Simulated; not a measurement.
# Pr2Fe2Si4, a composed functional: a self-consistent calculation at fixed positions

Program: an electronic-structure code (development build), plane waves with its own PAW datasets. The cell is a slab in vacuum. It was generated, and needn't be a real material.

## Input

Lengths are in Å, energies in eV and positions fractional. Keys for the starting density, mixing and convergence are left out.

```yaml
crystal:
  lattice:
    - [8.603402, 0.0, 0.0]
    - [-0.027217, 3.836906, 0.0]
    - [0.0, 0.0, 20.30474829]
  atoms:
    - { symbol: Pr, position: [0.880016, 0.722238, 0.53972756] }
    - { symbol: Pr, position: [0.268544, 0.23429, 0.49945938] }
    - { symbol: Fe, position: [0.548105, 0.733626, 0.467575] }
    - { symbol: Fe, position: [0.598627, 0.229186, 0.56853256] }
    - { symbol: Si, position: [0.077252, 0.755309, 0.41862129] }
    - { symbol: Si, position: [0.948231, 0.258965, 0.428022] }
    - { symbol: Si, position: [0.4796, 0.717509, 0.58137871] }
    - { symbol: Si, position: [0.675944, 0.247307, 0.45296345] }
kpoints:
  mp_grid: { grid: [2, 5, 1], shift: [0.5, 0.5, 0.0] }
magnetization:
  spin_polarized: false
scf:
  occupations: { method: cold, width: 0.162 }
  lower_state_search: "off"
hamiltonian:
  pseudopotentials: { kind: paw }
  xc: { exchange: { rpw86: 0.11, b88: 0.89 }, correlation: lyp }
efield:
  axis: 3
  dipole_correction: true
basis:
  ecutwfc: 420
```

## Result

- Free energy: -25453.9050 eV per cell, -3181.7381 eV per atom (its zero depends on the PAW datasets)
- Energy extrapolated to zero smearing: -25453.8600 eV per cell
- Valence electrons: 74
- k-points at the start of the run: 5
- Spin: not polarised

Electrons near each atom are the smooth valence density's integral over a sphere (radii in Å: Pr 1.40, Fe 1.40, Si 1.40). The spheres may overlap, only waves up to 11 Å⁻¹ are summed, and the values aren't ionic charges.

| Atom | Electrons |
|---|---|
| Pr 1 | 10.47 |
| Pr 2 | 10.43 |
| Fe 3 | 15.85 |
| Fe 4 | 15.90 |
| Si 5 | 3.56 |
| Si 6 | 3.67 |
| Si 7 | 3.62 |
| Si 8 | 3.66 |

Long-wave Fourier components of the smooth valence density, as the integral over the cell of the density times exp(-iG·r), in electrons:

| h k l | d, Å | Re | Im |
|---|---|---|---|
| 0 0 1 | 20.305 | -69.0 | 3.63 |
| 0 0 2 | 10.152 | 55.5 | -6.32 |
| 1 0 0 | 8.603 | -18.9 | 12.0 |
| 1 0 1 | 7.921 | 13.9 | -15.2 |
| 1 0 -1 | 7.921 | 21.7 | -6.47 |
| 0 0 3 | 6.768 | -37.8 | 7.38 |
| 1 0 2 | 6.564 | -7.91 | 14.0 |
| 1 0 -2 | 6.564 | -21.6 | 0.98 |
| 1 0 3 | 5.319 | 2.12 | -8.19 |
| 1 0 -3 | 5.319 | 18.7 | 2.61 |
| 0 0 4 | 5.076 | 20.3 | -6.46 |
| 1 0 4 | 4.372 | 2.55 | -0.99 |
| 1 0 -4 | 4.372 | -13.4 | -3.72 |
| 2 0 0 | 4.302 | 11.7 | -12.0 |

This state isn't known to be the ground state. Spin polarisation was switched off, and a magnetic state may lie much lower.
